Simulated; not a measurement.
# Co16C8, r2SCAN: a self-consistent calculation at fixed positions

Program: an electronic-structure code (development build), plane waves with its own PAW datasets. The cell is a slab in vacuum. It was generated, and needn't be a real material.

## Input

Lengths are in Å, energies in eV and positions fractional. Keys for the starting density, mixing and convergence are left out.

```yaml
crystal:
  lattice:
    - [2.93052, 0.0, 0.0]
    - [0.363359, 4.252155, 0.0]
    - [0.0, 0.0, 28.881162]
  atoms:
    - { symbol: Co, position: [0.008814, 0.332947, 0.059596] }
    - { symbol: Co, position: [0.034887, 0.310086, 0.201141] }
    - { symbol: Co, position: [0.118609, 0.250243, 0.342331] }
    - { symbol: Co, position: [0.143581, 0.194951, 0.487849] }
    - { symbol: Co, position: [0.5452, 0.115214, 0.12255] }
    - { symbol: Co, position: [0.57469, 0.048045, 0.270272] }
    - { symbol: Co, position: [0.558188, 0.045408, 0.420292] }
    - { symbol: Co, position: [0.652156, 0.027733, 0.568952] }
    - { symbol: Co, position: [0.062817, 0.626855, 0.122965] }
    - { symbol: Co, position: [0.06874, 0.586956, 0.269879] }
    - { symbol: Co, position: [0.120464, 0.523259, 0.419192] }
    - { symbol: Co, position: [0.177473, 0.522287, 0.561932] }
    - { symbol: Co, position: [0.515757, 0.842272, 0.050548] }
    - { symbol: Co, position: [0.503868, 0.770796, 0.198724] }
    - { symbol: Co, position: [0.561447, 0.75545, 0.344349] }
    - { symbol: Co, position: [0.567458, 0.722503, 0.486119] }
    - { symbol: C, position: [0.003776, 0.012168, 0.020097] }
    - { symbol: C, position: [0.08185, 0.933067, 0.16897] }
    - { symbol: C, position: [0.072178, 0.932952, 0.307038] }
    - { symbol: C, position: [0.064059, 0.844204, 0.453526] }
    - { symbol: C, position: [0.515426, 0.451885, 0.090322] }
    - { symbol: C, position: [0.545905, 0.430646, 0.231583] }
    - { symbol: C, position: [0.598693, 0.395205, 0.381552] }
    - { symbol: C, position: [0.638456, 0.343278, 0.526574] }
kpoints:
  mp_grid: { grid: [6, 4, 1], shift: [0.5, 0.0, 0.0] }
magnetization:
  spin_polarized: false
scf:
  occupations: { method: fermi_dirac, width: 0.0182 }
  lower_state_search: "off"
hamiltonian:
  pseudopotentials: { kind: paw }
  xc: r2scan
basis:
  ecutwfc: 500
```

## Result

- Free energy: -84101.6791 eV per cell, -3504.2366 eV per atom (its zero depends on the PAW datasets)
- Energy extrapolated to zero smearing: -84101.6640 eV per cell
- Valence electrons: 304
- k-points at the start of the run: 12
- Spin: not polarised

Electrons near each atom are the smooth valence density's integral over a sphere (radii in Å: Co 1.39, C 1.06). The spheres may overlap, only waves up to 11 Å⁻¹ are summed, and the values aren't ionic charges.

| Atom | Electrons |
|---|---|
| Co 1 | 18.19 |
| Co 2 | 18.15 |
| Co 3 | 17.86 |
| Co 4 | 17.74 |
| Co 5 | 17.60 |
| Co 6 | 17.73 |
| Co 7 | 17.72 |
| Co 8 | 16.74 |
| Co 9 | 17.92 |
| Co 10 | 17.79 |
| Co 11 | 18.13 |
| Co 12 | 17.03 |
| Co 13 | 17.49 |
| Co 14 | 18.37 |
| Co 15 | 17.57 |
| Co 16 | 17.87 |
| C 17 | 3.82 |
| C 18 | 4.41 |
| C 19 | 4.49 |
| C 20 | 4.65 |
| C 21 | 4.71 |
| C 22 | 4.59 |
| C 23 | 4.24 |
| C 24 | 4.20 |

Long-wave Fourier components of the smooth valence density, as its integral over the cell times exp(-iG·r), in electrons:

| h k l | d, Å | Re | Im |
|---|---|---|---|
| 0 0 1 | 28.881 | -53.2 | -152 |
| 0 0 2 | 14.441 | 31.8 | -27.4 |
| 0 0 3 | 9.627 | -34.5 | -22.3 |
| 0 0 4 | 7.220 | 7.23 | -35.1 |
| 0 0 5 | 5.776 | -10.8 | -8.97 |
| 0 0 6 | 4.814 | -25.8 | -19.4 |
| 0 1 0 | 4.252 | 2.36 | 0.76 |
| 0 1 1 | 4.207 | 4.00 | 3.86 |
| 0 1 -1 | 4.207 | -3.05 | 0.71 |
| 0 0 7 | 4.126 | 1.85 | -8.90 |
| 0 1 2 | 4.079 | 3.05 | -2.40 |
| 0 1 -2 | 4.079 | 5.49 | -7.15 |
| 0 1 3 | 3.890 | 3.51 | -0.44 |
| 0 1 -3 | 3.890 | 9.33 | 0.76 |

This state isn't known to be the ground state.
